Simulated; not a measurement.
# TeGa2La2, PBE: a self-consistent calculation at fixed positions

Program: an electronic-structure code (development build), plane waves with its own PAW datasets. The cell is a known structure type with other elements put in, at an estimated volume. It was generated, and needn't be a real material.

## Input

Lengths are in Å, energies in eV and positions fractional. Keys for the starting density, mixing and convergence are left out.

```yaml
crystal:
  lattice:
    - [0.0, 4.395714, 0.0]
    - [4.395714, 0.0, 0.0]
    - [2.197857, 2.197857, -6.980946]
  atoms:
    - { symbol: Te, position: [0.0, 0.0, 0.0] }
    - { symbol: Ga, position: [0.25, 0.75, 0.5] }
    - { symbol: Ga, position: [0.75, 0.25, 0.5] }
    - { symbol: La, position: [0.34175, 0.34175, 0.3165] }
    - { symbol: La, position: [0.65825, 0.65825, 0.6835] }
kpoints:
  mp_grid: { grid: [4, 4, 3], shift: [0.0, 0.0, 0.0] }
magnetization:
  spin_polarized: false
scf:
  occupations: { method: methfessel_paxton, width: 0.0143 }
  lower_state_search: "off"
hamiltonian:
  pseudopotentials: { kind: paw }
  xc: pbe
basis:
  ecutwfc: 420
```

## Result

- Free energy: -27043.3265 eV per cell, -5408.6653 eV per atom (its zero depends on the PAW datasets)
- Energy extrapolated to zero smearing: -27043.3264 eV per cell
- Valence electrons: 64
- k-points at the start of the run: 17
- Spin: not polarised

Electrons near each atom are the smooth valence density's integral over a sphere (radii in Å: Te 1.40, Ga 1.40, La 1.40). The spheres may overlap, only waves up to 11 Å⁻¹ are summed, and the values aren't ionic charges.

| Atom | Electrons |
|---|---|
| Te 1 | 14.00 |
| Ga 2 | 12.66 |
| Ga 3 | 12.66 |
| La 4 | 8.61 |
| La 5 | 8.61 |

Long-wave Fourier components of the smooth valence density, as its integral over the cell times exp(-iG·r), in electrons:

| h k l | d, Å | Re | Im |
|---|---|---|---|
| 0 0 1 | 6.981 | -17.0 | 0.00 |
| 0 1 0 | 4.193 | 5.17 | 0.00 |
| 0 1 1 | 4.193 | 5.17 | 0.00 |
| 1 0 0 | 4.193 | 5.17 | 0.00 |
| 1 0 1 | 4.193 | 5.17 | 0.00 |
| 0 0 2 | 3.490 | 23.6 | 0.00 |
| 0 1 2 | 3.196 | 18.7 | 0.00 |
| 0 1 -1 | 3.196 | 18.7 | 0.00 |
| 1 0 2 | 3.196 | 18.7 | 0.00 |
| 1 0 -1 | 3.196 | 18.7 | 0.00 |
| 1 1 1 | 3.108 | -0.42 | 0.00 |
| 1 -1 0 | 3.108 | -0.42 | 0.00 |
| 1 1 0 | 2.840 | 23.4 | 0.00 |
| 1 1 2 | 2.840 | 23.4 | 0.00 |

This state isn't known to be the ground state.
